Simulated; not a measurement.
# TmGe2Ru2, PBE: a self-consistent calculation at fixed positions

Program: an electronic-structure code (development build), plane waves with its own PAW datasets. The cell is a crystal's, with a point defect. It was generated, and needn't be a real material.

## Input

Lengths are in Å, energies in eV and positions fractional. Keys for the starting density, mixing and convergence are left out.

```yaml
crystal:
  lattice:
    - [-0.069548, 4.256433, -0.001872]
    - [4.351747, -0.069548, 0.030786]
    - [2.105211, 2.095625, -5.023295]
  atoms:
    - { symbol: Tm, position: [0.012197, 0.996556, 0.003855] }
    - { symbol: Ge, position: [0.726825, 0.231324, 0.5158] }
    - { symbol: Ru, position: [0.264148, 0.750926, 0.50443] }
    - { symbol: Ru, position: [0.389119, 0.400373, 0.246519] }
    - { symbol: Ge, position: [0.639425, 0.630924, 0.745595] }
kpoints:
  mp_grid: { grid: [5, 5, 4], shift: [0.5, 0.0, 0.5] }
magnetization:
  spin_polarized: false
scf:
  occupations: { method: fermi_dirac }
  lower_state_search: "off"
hamiltonian:
  pseudopotentials: { kind: paw }
  xc: pbe
basis:
  ecutwfc: 420
```

## Result

- Free energy: -33259.3783 eV per cell, -6651.8757 eV per atom (its zero depends on the PAW datasets)
- Energy extrapolated to zero smearing: -33259.1342 eV per cell
- Valence electrons: 83
- k-points at the start of the run: 50
- Spin: not polarised

Electrons near each atom are the smooth valence density's integral over a sphere (radii in Å: Tm 1.40, Ge 1.40, Ru 1.40). The spheres may overlap, only waves up to 11 Å⁻¹ are summed, and the values aren't ionic charges.

| Atom | Electrons |
|---|---|
| Tm 1 | 20.82 |
| Ge 2 | 13.20 |
| Ru 3 | 15.30 |
| Ru 4 | 15.30 |
| Ge 5 | 13.39 |

Long-wave Fourier components of the smooth valence density, as its integral over the cell times exp(-iG·r), in electrons:

| h k l | d, Å | Re | Im |
|---|---|---|---|
| 0 0 1 | 5.037 | -5.62 | -0.17 |
| 0 1 0 | 4.014 | 2.21 | 2.46 |
| 0 1 1 | 3.973 | 2.34 | 0.86 |
| 1 0 1 | 3.920 | 3.71 | 0.49 |
| 1 0 0 | 3.919 | -0.86 | -1.31 |
| 1 -1 0 | 3.092 | 15.9 | -0.85 |
| 1 1 1 | 2.994 | 15.6 | -4.78 |
| 0 1 -1 | 2.677 | 24.6 | -0.22 |
| 1 -1 1 | 2.647 | 32.9 | -2.87 |
| 0 1 2 | 2.640 | 27.5 | -1.79 |
| 1 0 2 | 2.637 | 26.0 | -2.13 |
| 1 0 -1 | 2.635 | 29.5 | -2.06 |
| 1 -1 -1 | 2.623 | 30.6 | -0.89 |
| 1 1 0 | 2.584 | 32.0 | -0.03 |

This state isn't known to be the ground state.
